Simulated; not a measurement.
# B3Re2, r2SCAN: a self-consistent calculation at fixed positions

Program: an electronic-structure code (development build), plane waves with its own PAW datasets. The cell is a known structure type with other elements put in, at an estimated volume. It was generated, and needn't be a real material.

## Input

Lengths are in Å, energies in eV and positions fractional. Keys for the starting density, mixing and convergence are left out.

```yaml
crystal:
  lattice:
    - [3.570618, 0.0, 0.0]
    - [-1.785309, 3.092247, 0.0]
    - [0.0, 0.0, 5.645036]
  atoms:
    - { symbol: B, position: [0.3333, 0.6667, 0.63] }
    - { symbol: B, position: [0.6667, 0.3333, 0.37] }
    - { symbol: Re, position: [0.3333, 0.6667, 0.235] }
    - { symbol: Re, position: [0.6667, 0.3333, 0.765] }
    - { symbol: B, position: [0.0, 0.0, 0.0] }
kpoints:
  mp_grid: { grid: [6, 6, 3], shift: [0.0, 0.0, 0.0] }
magnetization:
  spin_polarized: false
scf:
  occupations: { method: methfessel_paxton, width: 0.1926 }
  lower_state_search: "off"
hamiltonian:
  pseudopotentials: { kind: paw }
  xc: r2scan
basis:
  ecutwfc: 500
```

## Result

- Free energy: -22226.5281 eV per cell, -4445.3056 eV per atom (its zero depends on the PAW datasets)
- Energy extrapolated to zero smearing: -22226.5263 eV per cell
- Valence electrons: 39
- k-points at the start of the run: 34
- Spin: not polarised

Electrons near each atom are the smooth valence density's integral over a sphere (radii in Å: B 1.15, Re 1.40). The spheres may overlap, only waves up to 11 Å⁻¹ are summed, and the values aren't ionic charges.

| Atom | Electrons |
|---|---|
| B 1 | 2.98 |
| B 2 | 2.98 |
| Re 3 | 13.73 |
| Re 4 | 13.73 |
| B 5 | 2.59 |

Long-wave Fourier components of the smooth valence density, as its integral over the cell times exp(-iG·r), in electrons:

| h k l | d, Å | Re | Im |
|---|---|---|---|
| 0 0 1 | 5.645 | 1.38 | 0.00 |
| 0 1 0 | 3.092 | -8.52 | 0.00 |
| 1 0 0 | 3.092 | -8.52 | 0.00 |
| 1 -1 0 | 3.092 | -8.53 | 0.00 |
| 0 0 2 | 2.822 | -14.1 | 0.00 |
| 0 1 1 | 2.712 | 12.3 | 0.00 |
| 0 1 -1 | 2.712 | -9.93 | 0.00 |
| 1 0 1 | 2.712 | -9.93 | 0.00 |
| 1 0 -1 | 2.712 | 12.3 | 0.00 |
| 1 -1 1 | 2.712 | 12.3 | 0.00 |
| 1 -1 -1 | 2.712 | -9.92 | 0.00 |
| 0 1 2 | 2.085 | 7.88 | 0.00 |
| 0 1 -2 | 2.085 | 2.90 | 0.00 |
| 1 0 2 | 2.085 | 2.90 | 0.00 |

This state isn't known to be the ground state.
